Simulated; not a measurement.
# P2Cd2K4, PBE: a self-consistent calculation at fixed positions

Program: an electronic-structure code (development build), plane waves with its own PAW datasets. The cell is a known structure type with other elements put in, at an estimated volume. It was generated, and needn't be a real material.

## Input

Lengths are in Å, energies in eV and positions fractional. Keys for the starting density, mixing and convergence are left out.

```yaml
crystal:
  lattice:
    - [5.037338, 3.949585, 0.0]
    - [5.037338, -3.949585, 0.0]
    - [0.0, 0.0, -6.123037]
  atoms:
    - { symbol: P, position: [0.24794, 0.75206, 0.75] }
    - { symbol: P, position: [0.75206, 0.24794, 0.25] }
    - { symbol: Cd, position: [0.5, 0.5, 0.0] }
    - { symbol: Cd, position: [0.5, 0.5, 0.5] }
    - { symbol: K, position: [0.69043, 0.96835, 0.75] }
    - { symbol: K, position: [0.30957, 0.03165, 0.25] }
    - { symbol: K, position: [0.96835, 0.69043, 0.25] }
    - { symbol: K, position: [0.03165, 0.30957, 0.75] }
kpoints:
  mp_grid: { grid: [3, 3, 3], shift: [0.5, 0.5, 0.5] }
magnetization:
  spin_polarized: false
scf:
  occupations: { method: fermi_dirac }
  lower_state_search: "off"
hamiltonian:
  pseudopotentials: { kind: paw }
  xc: pbe
total_charge: 1
basis:
  ecutwfc: 420
```

## Result

- Free energy: -24179.9021 eV per cell, -3022.4878 eV per atom (its zero depends on the PAW datasets)
- Energy extrapolated to zero smearing: -24179.8393 eV per cell
- Valence electrons: 85
- k-points at the start of the run: 8
- Spin: not polarised

Electrons near each atom are the smooth valence density's integral over a sphere (radii in Å: P 1.39, Cd 1.40, K 1.40). The spheres may overlap, only waves up to 11 Å⁻¹ are summed, and the values aren't ionic charges.

| Atom | Electrons |
|---|---|
| P 1 | 4.31 |
| P 2 | 4.31 |
| Cd 3 | 18.79 |
| Cd 4 | 18.79 |
| K 5 | 7.82 |
| K 6 | 7.82 |
| K 7 | 7.82 |
| K 8 | 7.82 |

Long-wave Fourier components of the smooth valence density, as its integral over the cell times exp(-iG·r), in electrons:

| h k l | d, Å | Re | Im |
|---|---|---|---|
| 0 1 0 | 6.216 | -26.6 | 0.00 |
| 1 0 0 | 6.216 | -26.6 | 0.00 |
| 1 1 0 | 5.037 | 26.5 | 0.00 |
| 0 1 1 | 4.362 | 3.09 | 0.00 |
| 0 1 -1 | 4.362 | -3.09 | 0.00 |
| 1 0 1 | 4.362 | -3.09 | 0.00 |
| 1 0 -1 | 4.362 | 3.09 | 0.00 |
| 1 -1 0 | 3.950 | 20.9 | 0.00 |
| 1 -1 1 | 3.319 | -21.4 | 0.00 |
| 1 -1 -1 | 3.319 | 21.4 | 0.00 |
| 0 2 0 | 3.108 | 25.7 | 0.00 |
| 2 0 0 | 3.108 | 25.7 | 0.00 |
| 1 2 0 | 3.091 | -40.7 | 0.00 |
| 2 1 0 | 3.091 | -40.7 | 0.00 |

This state isn't known to be the ground state.
